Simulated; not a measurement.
# BeNi, PBE: a self-consistent calculation at fixed positions

Program: an electronic-structure code (development build), plane waves with its own PAW datasets. The cell is a known structure type with other elements put in, at an estimated volume. It was generated, and needn't be a real material.

## Input

Lengths are in Å, energies in eV and positions fractional. Keys for the starting density, mixing and convergence are left out.

```yaml
crystal:
  lattice:
    - [2.613843, 0.0, 0.0]
    - [0.0, 2.613843, 0.0]
    - [0.0, 0.0, 2.613843]
  atoms:
    - { symbol: Be, position: [0.0, 0.0, 0.0] }
    - { symbol: Ni, position: [0.5, 0.5, 0.5] }
kpoints:
  mp_grid: { grid: [7, 7, 7], shift: [0.5, 0.5, 0.5] }
magnetization:
  spin_polarized: false
scf:
  occupations: { method: fermi_dirac, width: 0.0756 }
  lower_state_search: "off"
hamiltonian:
  pseudopotentials: { kind: paw }
  xc: pbe
basis:
  ecutwfc: 420
```

## Result

- Free energy: -5933.4252 eV per cell, -2966.7126 eV per atom (its zero depends on the PAW datasets)
- Energy extrapolated to zero smearing: -5933.4156 eV per cell
- Valence electrons: 20
- k-points at the start of the run: 20
- Spin: not polarised

Electrons near each atom are the smooth valence density's integral over a sphere (radii in Å: Be 1.31, Ni 1.38). The spheres may overlap, only waves up to 11 Å⁻¹ are summed, and the values aren't ionic charges.

| Atom | Electrons |
|---|---|
| Be 1 | 2.48 |
| Ni 2 | 18.09 |

Long-wave Fourier components of the smooth valence density, as its integral over the cell times exp(-iG·r), in electrons:

| h k l | d, Å | Re | Im |
|---|---|---|---|
| 0 0 1 | 2.614 | -12.2 | 0.00 |
| 0 1 0 | 2.614 | -12.2 | 0.00 |
| 1 0 0 | 2.614 | -12.2 | 0.00 |
| 0 1 1 | 1.848 | 9.72 | 0.00 |
| 0 1 -1 | 1.848 | 9.72 | 0.00 |
| 1 0 1 | 1.848 | 9.72 | 0.00 |
| 1 0 -1 | 1.848 | 9.72 | 0.00 |
| 1 1 0 | 1.848 | 9.72 | 0.00 |
| 1 -1 0 | 1.848 | 9.72 | 0.00 |
| 1 1 1 | 1.509 | -7.94 | 0.00 |
| 1 1 -1 | 1.509 | -7.94 | 0.00 |
| 1 -1 1 | 1.509 | -7.94 | 0.00 |
| 1 -1 -1 | 1.509 | -7.94 | 0.00 |
| 0 0 2 | 1.307 | 6.40 | 0.00 |

This state isn't known to be the ground state.
